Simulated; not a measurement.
# Cu4Ba4Te12Y4, revPBE: a self-consistent calculation at fixed positions

Program: an electronic-structure code (development build), plane waves with its own PAW datasets. The cell is strained, with displaced atoms. It was generated, and needn't be a real material.

## Input

Lengths are in Å, energies in eV and positions fractional. Keys for the starting density, mixing and convergence are left out.

```yaml
crystal:
  lattice:
    - [8.7006, -0.010398, 0.016466]
    - [2.183836, -7.213725, -0.005996]
    - [4.329186, -0.020721, -11.12944]
  atoms:
    - { symbol: Cu, position: [0.362822, 0.080034, 0.752148] }
    - { symbol: Cu, position: [0.866864, 0.067626, 0.743831] }
    - { symbol: Cu, position: [0.147418, 0.928577, 0.252679] }
    - { symbol: Cu, position: [0.643347, 0.930667, 0.248444] }
    - { symbol: Ba, position: [0.485025, 0.507683, 0.745146] }
    - { symbol: Ba, position: [0.010674, 0.504205, 0.746054] }
    - { symbol: Ba, position: [0.988753, 0.503512, 0.256551] }
    - { symbol: Ba, position: [0.507916, 0.487565, 0.240776] }
    - { symbol: Te, position: [0.203684, 0.280004, 0.939448] }
    - { symbol: Te, position: [0.710148, 0.281415, 0.932983] }
    - { symbol: Te, position: [0.097094, 0.717755, 0.443347] }
    - { symbol: Te, position: [0.594592, 0.71852, 0.436147] }
    - { symbol: Te, position: [0.291875, 0.738695, 0.040814] }
    - { symbol: Te, position: [0.786697, 0.721797, 0.06241] }
    - { symbol: Te, position: [0.412811, 0.271377, 0.552734] }
    - { symbol: Te, position: [0.905184, 0.275523, 0.559909] }
    - { symbol: "Y", position: [0.004692, 0.008968, 0.001027] }
    - { symbol: "Y", position: [0.500439, 0.007107, 0.997367] }
    - { symbol: "Y", position: [0.242541, 0.009858, 0.48974] }
    - { symbol: "Y", position: [0.762723, 0.987286, 0.502309] }
    - { symbol: Te, position: [0.163823, 0.850303, 0.747543] }
    - { symbol: Te, position: [0.664985, 0.86887, 0.747714] }
    - { symbol: Te, position: [0.329575, 0.160602, 0.247954] }
    - { symbol: Te, position: [0.839865, 0.147907, 0.258022] }
kpoints:
  mp_grid: { grid: [3, 3, 2], shift: [0.0, 0.5, 0.5] }
magnetization:
  spin_polarized: false
scf:
  occupations: { method: fermi_dirac }
  lower_state_search: "off"
hamiltonian:
  pseudopotentials: { kind: paw }
  xc: revpbe
basis:
  ecutwfc: 420
```

## Result

- Free energy: -149618.9056 eV per cell, -6234.1211 eV per atom (its zero depends on the PAW datasets)
- Energy extrapolated to zero smearing: -149618.9019 eV per cell
- Valence electrons: 352
- k-points at the start of the run: 9
- Spin: not polarised

Electrons near each atom are the smooth valence density's integral over a sphere (radii in Å: Cu 1.40, Ba 1.40, Te 1.40, Y 1.40). The spheres may overlap, only waves up to 11 Å⁻¹ are summed, and the values aren't ionic charges.

| Atom | Electrons |
|---|---|
| Cu 1 | 18.51 |
| Cu 2 | 18.58 |
| Cu 3 | 18.45 |
| Cu 4 | 18.48 |
| Ba 5 | 7.39 |
| Ba 6 | 7.40 |
| Ba 7 | 7.41 |
| Ba 8 | 7.39 |
| Te 9 | 14.30 |
| Te 10 | 14.26 |
| Te 11 | 14.29 |
| Te 12 | 14.26 |
| Te 13 | 14.25 |
| Te 14 | 14.26 |
| Te 15 | 14.26 |
| Te 16 | 14.30 |
| Y 17 | 8.87 |
| Y 18 | 8.86 |
| Y 19 | 8.86 |
| Y 20 | 8.90 |
| Te 21 | 14.31 |
| Te 22 | 14.36 |
| Te 23 | 14.32 |
| Te 24 | 14.31 |

Long-wave Fourier components of the smooth valence density, as its integral over the cell times exp(-iG·r), in electrons:

| h k l | d, Å | Re | Im |
|---|---|---|---|
| 0 0 1 | 11.138 | -1.98 | 1.13 |
| 1 0 0 | 7.809 | 1.69 | -0.92 |
| 1 0 1 | 7.786 | -0.83 | -1.52 |
| 0 1 0 | 7.211 | 85.7 | -2.82 |
| 1 1 0 | 6.205 | -0.09 | 0.57 |
| 1 1 1 | 6.202 | -6.24 | -0.82 |
| 0 1 1 | 6.061 | 24.7 | 1.45 |
| 0 1 -1 | 6.045 | -24.6 | -0.37 |
| 0 0 2 | 5.569 | -37.2 | 3.81 |
| 1 0 -1 | 5.553 | -4.40 | -2.34 |
| 1 0 2 | 5.529 | 4.01 | -2.49 |
| 1 1 -1 | 4.875 | 2.74 | -5.90 |
| 1 1 2 | 4.871 | 3.80 | -2.14 |
| 1 -1 0 | 4.699 | 2.01 | -0.69 |

This state isn't known to be the ground state.
